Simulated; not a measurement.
# Mn2Br6Cs2, PBE: a self-consistent calculation at fixed positions

Program: an electronic-structure code (development build), plane waves with its own PAW datasets. The cell is disordered. It was generated, and needn't be a real material.

## Input

Lengths are in Å, energies in eV and positions fractional. Keys for the starting density, mixing and convergence are left out.

```yaml
crystal:
  lattice:
    - [7.936925, -0.317799, 0.74725]
    - [-0.138656, 6.55669, 0.354915]
    - [-0.904529, -0.750573, 6.308059]
  atoms:
    - { symbol: Mn, position: [0.6824, 0.091787, 0.702985] }
    - { symbol: Mn, position: [0.243636, 0.293457, 0.596071] }
    - { symbol: Br, position: [0.995168, 0.934085, 0.493287] }
    - { symbol: Br, position: [0.969929, 0.943741, 0.922403] }
    - { symbol: Br, position: [0.436534, 0.524094, 0.931944] }
    - { symbol: Br, position: [0.076229, 0.469677, 0.943143] }
    - { symbol: Br, position: [0.268454, 0.751911, 0.650837] }
    - { symbol: Br, position: [0.931108, 0.239958, 0.237339] }
    - { symbol: Cs, position: [0.64556, 0.573236, 0.455604] }
    - { symbol: Cs, position: [0.392139, 0.033465, 0.127461] }
kpoints:
  mp_grid: { grid: [3, 3, 3], shift: [0.5, 0.5, 0.5] }
magnetization:
  spin_polarized: false
scf:
  occupations: { method: fermi_dirac }
  lower_state_search: "off"
hamiltonian:
  pseudopotentials: { kind: paw }
  xc: pbe
basis:
  ecutwfc: 420
```

## Result

- Free energy: -35831.3997 eV per cell, -3583.1400 eV per atom (its zero depends on the PAW datasets)
- Energy extrapolated to zero smearing: -35830.8852 eV per cell
- Valence electrons: 90
- k-points at the start of the run: 14
- Spin: not polarised

Electrons near each atom are the smooth valence density's integral over a sphere (radii in Å: Mn 1.40, Br 1.40, Cs 1.40). The spheres may overlap, only waves up to 11 Å⁻¹ are summed, and the values aren't ionic charges.

| Atom | Electrons |
|---|---|
| Mn 1 | 13.74 |
| Mn 2 | 13.74 |
| Br 3 | 6.01 |
| Br 4 | 6.04 |
| Br 5 | 6.08 |
| Br 6 | 6.00 |
| Br 7 | 6.04 |
| Br 8 | 6.00 |
| Cs 9 | 6.69 |
| Cs 10 | 6.69 |

Long-wave Fourier components of the smooth valence density, as the integral over the cell of the density times exp(-iG·r), in electrons:

| h k l | d, Å | Re | Im |
|---|---|---|---|
| 1 0 0 | 7.957 | 1.43 | -7.45 |
| 0 1 0 | 6.544 | 7.92 | -14.7 |
| 0 0 1 | 6.398 | -9.69 | 19.9 |
| 1 -1 0 | 5.206 | 6.26 | 12.3 |
| 1 0 -1 | 5.105 | -0.74 | 3.92 |
| 1 1 0 | 4.915 | 1.88 | 9.82 |
| 1 0 1 | 4.875 | 3.62 | -3.82 |
| 0 1 -1 | 4.727 | -5.01 | 1.25 |
| 0 1 1 | 4.437 | 2.77 | 8.88 |
| 1 -1 1 | 4.077 | -19.5 | -1.80 |
| 1 1 -1 | 4.051 | 23.0 | -1.56 |
| 1 -1 -1 | 4.000 | -0.48 | 1.92 |
| 2 0 0 | 3.979 | -7.63 | -4.12 |
| 1 1 1 | 3.761 | -17.1 | -0.01 |

This state isn't known to be the ground state. Spin polarisation was switched off, and a magnetic state may lie much lower.
